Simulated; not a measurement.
# Sb2NdNi2, a composed functional: a self-consistent calculation at fixed positions

Program: an electronic-structure code (development build), plane waves with its own PAW datasets. The cell is strained, with displaced atoms. It was generated, and needn't be a real material.

## Input

Lengths are in Å, energies in eV and positions fractional. Keys for the starting density, mixing and convergence are left out.

```yaml
crystal:
  lattice:
    - [0.093671, 4.350282, 0.041709]
    - [4.217093, 0.093671, 0.032379]
    - [2.118046, 2.173883, -4.917012]
  atoms:
    - { symbol: Sb, position: [0.374934, 0.403285, 0.254257] }
    - { symbol: Sb, position: [0.636724, 0.631062, 0.742065] }
    - { symbol: Nd, position: [0.006532, 0.025945, 0.988835] }
    - { symbol: Ni, position: [0.722375, 0.226222, 0.512375] }
    - { symbol: Ni, position: [0.257528, 0.741139, 0.496011] }
kpoints:
  mp_grid: { grid: [5, 5, 4], shift: [0.5, 0.0, 0.5] }
magnetization:
  spin_polarized: false
scf:
  occupations: { method: gaussian, width: 0.1088 }
  lower_state_search: standard
hamiltonian:
  pseudopotentials: { kind: paw }
  xc: { exchange: r2scan, correlation: pbesol }
basis:
  ecutwfc: 500
```

## Result

- Free energy: -32071.2855 eV per cell, -6414.2571 eV per atom (its zero depends on the PAW datasets)
- Energy extrapolated to zero smearing: -32071.2565 eV per cell
- Valence electrons: 80
- k-points at the start of the run: 50
- Spin: not polarised

Electrons near each atom are the smooth valence density's integral over a sphere (radii in Å: Sb 1.40, Nd 1.40, Ni 1.38). The spheres may overlap, only waves up to 11 Å⁻¹ are summed, and the values aren't ionic charges.

| Atom | Electrons |
|---|---|
| Sb 1 | 13.64 |
| Sb 2 | 13.65 |
| Nd 3 | 11.59 |
| Ni 4 | 18.03 |
| Ni 5 | 18.06 |

Long-wave Fourier components of the smooth valence density, as its integral over the cell times exp(-iG·r), in electrons:

| h k l | d, Å | Re | Im |
|---|---|---|---|
| 0 0 1 | 4.953 | -23.0 | 1.57 |
| 1 0 0 | 4.008 | -9.37 | -0.04 |
| 1 0 1 | 3.953 | -4.74 | 0.71 |
| 0 1 0 | 3.898 | -6.15 | 0.47 |
| 0 1 1 | 3.857 | -4.62 | 0.49 |
| 1 1 1 | 3.093 | -2.65 | -7.23 |
| 1 -1 0 | 2.962 | -3.41 | 3.13 |
| 1 0 -1 | 2.654 | 21.7 | -0.82 |
| 1 1 0 | 2.653 | 30.9 | 3.03 |
| 0 1 -1 | 2.618 | 13.4 | -2.86 |
| 1 0 2 | 2.606 | 16.6 | 0.38 |
| 1 1 2 | 2.596 | 28.8 | 2.76 |
| 0 1 2 | 2.581 | 16.2 | -1.24 |
| 1 -1 -1 | 2.545 | 27.8 | -0.21 |

This state isn't known to be the ground state.
